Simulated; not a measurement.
# Au3Ca3As3, PBE0: a self-consistent calculation at fixed positions

Program: an electronic-structure code (development build), plane waves with its own PAW datasets. The cell is a known structure type with other elements put in, at an estimated volume. It was generated, and needn't be a real material.

## Input

Lengths are in Å, energies in eV and positions fractional. Keys for the starting density, mixing and convergence are left out.

```yaml
crystal:
  lattice:
    - [7.278869, 0.0, 0.0]
    - [-3.639434, 6.303688, 0.0]
    - [0.0, 0.0, 4.314377]
  atoms:
    - { symbol: Au, position: [0.2492, 0.0, 0.0] }
    - { symbol: Au, position: [0.7508, 0.7508, 0.0] }
    - { symbol: Au, position: [0.0, 0.2492, 0.0] }
    - { symbol: Ca, position: [0.5854, 0.0, 0.5] }
    - { symbol: Ca, position: [0.4146, 0.4146, 0.5] }
    - { symbol: Ca, position: [0.0, 0.5854, 0.5] }
    - { symbol: As, position: [0.3333, 0.6667, 0.0] }
    - { symbol: As, position: [0.6667, 0.3333, 0.0] }
    - { symbol: As, position: [0.0, 0.0, 0.5] }
kpoints:
  mp_grid: { grid: [2, 2, 3], shift: [0, 0, 0] }
magnetization:
  spin_polarized: false
scf:
  occupations: { method: methfessel_paxton, width: 0.0697 }
hamiltonian:
  pseudopotentials: { kind: paw }
  xc: pbe0
basis:
  ecutwfc: 420
```

## Result

The hybrid ran on the mesh above. Its free energy and density were then corrected to a 3×3×4 mesh, by adding the change that a PBE run showed between the two meshes.

- Free energy: -59481.1738 eV per cell, -6609.0193 eV per atom (its zero depends on the PAW datasets)
- Valence electrons: 132
- k-points at the start of the run: 6
- Spin: not polarised

Electrons near each atom are the smooth valence density's integral over a sphere (radii in Å: Au 1.40, Ca 1.40, As 1.40). The spheres may overlap, only waves up to 11 Å⁻¹ are summed, and the values aren't ionic charges.

| Atom | Electrons |
|---|---|
| Au 1 | 17.81 |
| Au 2 | 17.80 |
| Au 3 | 17.81 |
| Ca 4 | 8.41 |
| Ca 5 | 8.41 |
| Ca 6 | 8.41 |
| As 7 | 14.09 |
| As 8 | 14.09 |
| As 9 | 14.04 |

Long-wave Fourier components of the smooth valence density, as the integral over the cell of the density times exp(-iG·r), in electrons:

| h k l | d, Å | Re | Im |
|---|---|---|---|
| 1 0 0 | 6.304 | 11.0 | 0.00 |
| 0 1 0 | 6.304 | 11.0 | 0.00 |
| 1 -1 0 | 6.304 | 11.0 | 0.00 |
| 0 0 1 | 4.314 | 35.4 | 0.00 |
| 1 1 0 | 3.639 | 12.4 | -14.8 |
| 1 -2 0 | 3.639 | 12.4 | -14.8 |
| 2 -1 0 | 3.639 | 12.4 | 14.8 |
| 0 1 1 | 3.560 | -4.26 | 0.00 |
| 0 1 -1 | 3.560 | -4.26 | 0.00 |
| 1 0 1 | 3.560 | -4.26 | 0.00 |
| 1 0 -1 | 3.560 | -4.26 | 0.00 |
| 1 -1 1 | 3.560 | -4.27 | 0.00 |
| 1 -1 -1 | 3.560 | -4.27 | 0.00 |
| 2 0 0 | 3.152 | -1.06 | 0.00 |

This state isn't known to be the ground state.
